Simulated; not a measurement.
# Mg8F15, r2SCAN: a self-consistent calculation at fixed positions

Program: an electronic-structure code (development build), plane waves with its own PAW datasets. The cell is a crystal's, with a point defect. It was generated, and needn't be a real material.

## Input

Lengths are in Å, energies in eV and positions fractional. Keys for the starting density, mixing and convergence are left out.

```yaml
crystal:
  lattice:
    - [4.66240786, 4.66240786, 0.0]
    - [-4.66240786, 4.66240786, 0.0]
    - [0.0, 0.0, 6.15437837]
  atoms:
    - { symbol: Mg, position: [0.0, 0.0, 0.0], spin: 0.3333 }
    - { symbol: Mg, position: [0.0, 0.0, 0.5], spin: 0.3333 }
    - { symbol: Mg, position: [0.5, 0.5, 0.0] }
    - { symbol: Mg, position: [0.5, 0.5, 0.5] }
    - { symbol: Mg, position: [0.5, 0.0, 0.25] }
    - { symbol: Mg, position: [0.5, 0.0, 0.75] }
    - { symbol: Mg, position: [0.0, 0.5, 0.25] }
    - { symbol: Mg, position: [0.0, 0.5, 0.75], spin: 0.3333 }
    - { symbol: F, position: [0.304, 0.0, 0.0] }
    - { symbol: F, position: [0.304, 0.0, 0.5] }
    - { symbol: F, position: [0.804, 0.5, 0.0] }
    - { symbol: F, position: [0.804, 0.5, 0.5] }
    - { symbol: F, position: [0.696, 0.0, 0.0] }
    - { symbol: F, position: [0.696, 0.0, 0.5] }
    - { symbol: F, position: [0.196, 0.5, 0.0] }
    - { symbol: F, position: [0.196, 0.5, 0.5] }
    - { symbol: F, position: [0.5, 0.696, 0.25] }
    - { symbol: F, position: [0.5, 0.696, 0.75] }
    - { symbol: F, position: [0.0, 0.196, 0.25] }
    - { symbol: F, position: [0.0, 0.196, 0.75] }
    - { symbol: F, position: [0.5, 0.304, 0.25] }
    - { symbol: F, position: [0.5, 0.304, 0.75] }
    - { symbol: F, position: [0.0, 0.804, 0.25] }
kpoints:
  mp_grid: { grid: [3, 3, 3], shift: [0.0, 0.0, 0.0] }
magnetization:
  spin_polarized: true
scf:
  occupations: { method: gaussian, width: 0.0273 }
hamiltonian:
  pseudopotentials: { kind: paw }
  xc: r2scan
basis:
  ecutwfc: 500
```

## Result

- Free energy: -27598.7818 eV per cell, -1199.9470 eV per atom (its zero depends on the PAW datasets)
- Energy extrapolated to zero smearing: -27598.7818 eV per cell
- Valence electrons: 185
- k-points at the start of the run: 8
- Spin: collinear
- Total spin moment of the cell: about -1.0 μB

Electrons near each atom are the smooth valence density's integral over a sphere (radii in Å: Mg 1.40, F 0.96). The spheres may overlap, only waves up to 11 Å⁻¹ are summed, and the values aren't ionic charges. The spin moments are the program's own, from other spheres that don't overlap.

| Atom | Electrons | Spin moment, μB |
|---|---|---|
| Mg 1 | 9.56 | -0.02 |
| Mg 2 | 9.56 | -0.02 |
| Mg 3 | 9.74 | 0.00 |
| Mg 4 | 9.74 | 0.00 |
| Mg 5 | 9.73 | 0.00 |
| Mg 6 | 9.74 | 0.00 |
| Mg 7 | 9.73 | 0.00 |
| Mg 8 | 9.55 | -0.02 |
| F 9 | 6.80 | -0.01 |
| F 10 | 6.80 | -0.01 |
| F 11 | 6.80 | -0.01 |
| F 12 | 6.80 | -0.01 |
| F 13 | 6.80 | -0.01 |
| F 14 | 6.80 | -0.01 |
| F 15 | 6.80 | -0.01 |
| F 16 | 6.80 | -0.01 |
| F 17 | 6.80 | 0.00 |
| F 18 | 6.80 | -0.01 |
| F 19 | 6.80 | 0.00 |
| F 20 | 6.79 | -0.02 |
| F 21 | 6.80 | 0.00 |
| F 22 | 6.80 | 0.00 |
| F 23 | 6.80 | -0.01 |

Long-wave Fourier components of the smooth valence density, as its integral over the cell times exp(-iG·r), in electrons:

| h k l | d, Å | Re | Im |
|---|---|---|---|
| 1 0 0 | 6.594 | -6.66 | 0.00 |
| 0 1 0 | 6.594 | -2.21 | -6.26 |
| 0 0 1 | 6.154 | 0.00 | -6.61 |
| 1 1 0 | 4.662 | -2.10 | -5.95 |
| 1 -1 0 | 4.662 | -2.10 | 5.95 |
| 0 1 1 | 4.499 | 5.91 | -2.08 |
| 0 1 -1 | 4.499 | -5.91 | 2.08 |
| 1 0 1 | 4.499 | 0.00 | -6.29 |
| 1 0 -1 | 4.499 | 0.00 | 6.29 |
| 1 1 1 | 3.716 | 5.61 | -1.98 |
| 1 1 -1 | 3.716 | -5.61 | 1.98 |
| 1 -1 1 | 3.716 | -5.61 | -1.98 |
| 1 -1 -1 | 3.716 | 5.61 | 1.98 |
| 2 0 0 | 3.297 | 63.1 | 0.00 |

This state isn't known to be the ground state.
